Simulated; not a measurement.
# Cr2P2O8, r2SCAN: a self-consistent calculation at fixed positions

Program: an electronic-structure code (development build), plane waves with its own PAW datasets. The cell is a known structure type with other elements put in, at an estimated volume. It was generated, and needn't be a real material.

## Input

Lengths are in Å, energies in eV and positions fractional. Keys for the starting density, mixing and convergence are left out.

```yaml
crystal:
  lattice:
    - [4.97572485, 0.0, 0.0]
    - [-2.45316187, 4.3176945, 0.0]
    - [0.0, 0.0, 8.12836592]
  atoms:
    - { symbol: Cr, position: [0.3515, 0.6324, 0.0625] }
    - { symbol: Cr, position: [0.6485, 0.3676, 0.5625] }
    - { symbol: P, position: [0.3152, 0.7015, 0.4368] }
    - { symbol: P, position: [0.6848, 0.2985, 0.9368] }
    - { symbol: O, position: [0.3347, 0.6661, 0.2616] }
    - { symbol: O, position: [0.6653, 0.3339, 0.7616] }
    - { symbol: O, position: [0.537, 0.973, 0.9763] }
    - { symbol: O, position: [0.463, 0.027, 0.4763] }
    - { symbol: O, position: [0.005, 0.443, 0.9851] }
    - { symbol: O, position: [0.995, 0.557, 0.4851] }
    - { symbol: O, position: [0.536, 0.441, 0.0247] }
    - { symbol: O, position: [0.464, 0.559, 0.5247] }
kpoints:
  mp_grid: { grid: [4, 4, 3], shift: [0.5, 0.0, 0.0] }
magnetization:
  spin_polarized: false
scf:
  occupations: { method: fermi_dirac }
  lower_state_search: "off"
hamiltonian:
  pseudopotentials: { kind: paw }
  xc: r2scan
basis:
  ecutwfc: 500
```

## Result

- Free energy: -12827.1574 eV per cell, -1068.9298 eV per atom (its zero depends on the PAW datasets)
- Energy extrapolated to zero smearing: -12827.0424 eV per cell
- Valence electrons: 86
- k-points at the start of the run: 16
- Spin: not polarised

Electrons near each atom are the smooth valence density's integral over a sphere (radii in Å: Cr 1.40, P 1.39, O 0.95). The spheres may overlap, only waves up to 11 Å⁻¹ are summed, and the values aren't ionic charges.

| Atom | Electrons |
|---|---|
| Cr 1 | 17.18 |
| Cr 2 | 17.18 |
| P 3 | 11.96 |
| P 4 | 11.96 |
| O 5 | 6.22 |
| O 6 | 6.22 |
| O 7 | 6.23 |
| O 8 | 6.23 |
| O 9 | 6.23 |
| O 10 | 6.23 |
| O 11 | 6.22 |
| O 12 | 6.22 |

Long-wave Fourier components of the smooth valence density, as its integral over the cell times exp(-iG·r), in electrons:

| h k l | d, Å | Re | Im |
|---|---|---|---|
| 1 0 0 | 4.326 | -30.9 | 0.00 |
| 0 1 0 | 4.318 | -31.4 | 0.00 |
| 1 -1 0 | 4.296 | -24.4 | 0.00 |
| 0 0 2 | 4.064 | 38.7 | -8.41 |
| 1 0 1 | 3.819 | -16.9 | -6.86 |
| 1 0 -1 | 3.819 | 16.9 | -6.86 |
| 0 1 1 | 3.813 | 16.0 | 4.20 |
| 0 1 -1 | 3.813 | -16.0 | 4.20 |
| 1 -1 1 | 3.798 | 16.1 | 17.8 |
| 1 -1 -1 | 3.798 | -16.1 | 17.8 |
| 1 0 2 | 2.962 | -12.0 | 8.12 |
| 1 0 -2 | 2.962 | -12.0 | -8.12 |
| 0 1 2 | 2.959 | -12.7 | 11.2 |
| 0 1 -2 | 2.959 | -12.7 | -11.2 |

This state isn't known to be the ground state.
